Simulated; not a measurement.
# Ni2In2Cl4, LDA with spin-orbit coupling: a self-consistent calculation at fixed positions

Program: an electronic-structure code (development build), plane waves with its own PAW datasets. The cell is a known structure type with other elements put in, then strained and with its atoms displaced. It was generated, and needn't be a real material.

## Input

Lengths are in Å, energies in eV and positions fractional. Keys for the starting density, mixing and convergence are left out.

```yaml
crystal:
  lattice:
    - [0.062235, 5.792142, -0.129472]
    - [5.580397, 0.062235, 0.026464]
    - [2.794674, 3.057528, -5.827765]
  atoms:
    - { symbol: Ni, position: [0.029914, 0.997103, 0.994024], spin: 2, spin_axis: [0.39087, 0.42763, -0.81508] }
    - { symbol: Ni, position: [0.722399, 0.292948, 0.537316], spin: 2, spin_axis: [0.39087, 0.42763, -0.81508] }
    - { symbol: In, position: [0.495769, 0.471962, 0.007033] }
    - { symbol: In, position: [0.24156, 0.773473, 0.47546] }
    - { symbol: Cl, position: [0.340225, 0.293019, 0.749744] }
    - { symbol: Cl, position: [0.637024, 0.036923, 0.328909] }
    - { symbol: Cl, position: [0.850166, 0.913511, 0.740774] }
    - { symbol: Cl, position: [0.045885, 0.549419, 0.262502] }
kpoints:
  mp_grid: { grid: [4, 4, 3], shift: [0.0, 0.5, 0.0] }
magnetization:
  noncollinear: true
  spin_orbit: true
scf:
  occupations: { method: fermi_dirac }
hamiltonian:
  pseudopotentials: { kind: paw_fr }
  xc: lda
basis:
  ecutwfc: 420
```

## Result

- Free energy: -26642.1170 eV per cell, -3330.2646 eV per atom (its zero depends on the PAW datasets)
- Energy extrapolated to zero smearing: -26641.9902 eV per cell
- Valence electrons: 90
- k-points at the start of the run: 48
- Spin: spinor wavefunctions
- Total spin moment of the cell: about (-0.4, -0.2, -0.8) μB

Electrons near each atom are the smooth valence density's integral over a sphere (radii in Å: Ni 1.38, In 1.40, Cl 1.28). The spheres may overlap, only waves up to 11 Å⁻¹ are summed, and the values aren't ionic charges. The spin moments are the program's own, under a smooth weight round each atom that overlaps its neighbours', so an atom can show some of a neighbour's spin and they needn't add up to the total.

| Atom | Electrons | Spin moment (x, y, z), μB |
|---|---|---|
| Ni 1 | 17.58 | -0.16, -0.09, -0.34 |
| Ni 2 | 18.08 | -0.12, -0.07, -0.27 |
| In 3 | 11.39 | 0.00, 0.00, 0.00 |
| In 4 | 11.51 | 0.00, 0.00, -0.01 |
| Cl 5 | 6.53 | -0.02, -0.01, -0.04 |
| Cl 6 | 6.26 | -0.01, 0.00, -0.02 |
| Cl 7 | 6.23 | -0.01, -0.01, -0.02 |
| Cl 8 | 6.41 | -0.01, -0.01, -0.03 |

Long-wave Fourier components of the smooth valence density, as its integral over the cell times exp(-iG·r), in electrons:

| h k l | d, Å | Re | Im |
|---|---|---|---|
| 0 0 1 | 5.772 | -3.00 | 3.00 |
| 1 0 1 | 5.269 | 5.81 | -12.2 |
| 1 0 0 | 5.082 | 5.23 | 4.70 |
| 0 1 0 | 5.043 | 6.44 | -8.90 |
| 0 1 1 | 5.003 | 14.3 | 7.26 |
| 1 1 1 | 4.062 | 0.11 | 4.37 |
| 1 -1 0 | 3.973 | 1.52 | -9.77 |
| 1 1 2 | 3.360 | 46.3 | -19.4 |
| 1 -1 1 | 3.332 | 46.9 | 14.8 |
| 1 1 0 | 3.284 | 36.8 | 9.53 |
| 1 0 2 | 3.273 | 8.51 | 2.68 |
| 1 -1 -1 | 3.216 | 40.5 | -9.92 |
| 0 1 -1 | 3.183 | 0.75 | 1.96 |
| 0 1 2 | 3.153 | -4.60 | 1.21 |

This state isn't known to be the ground state.
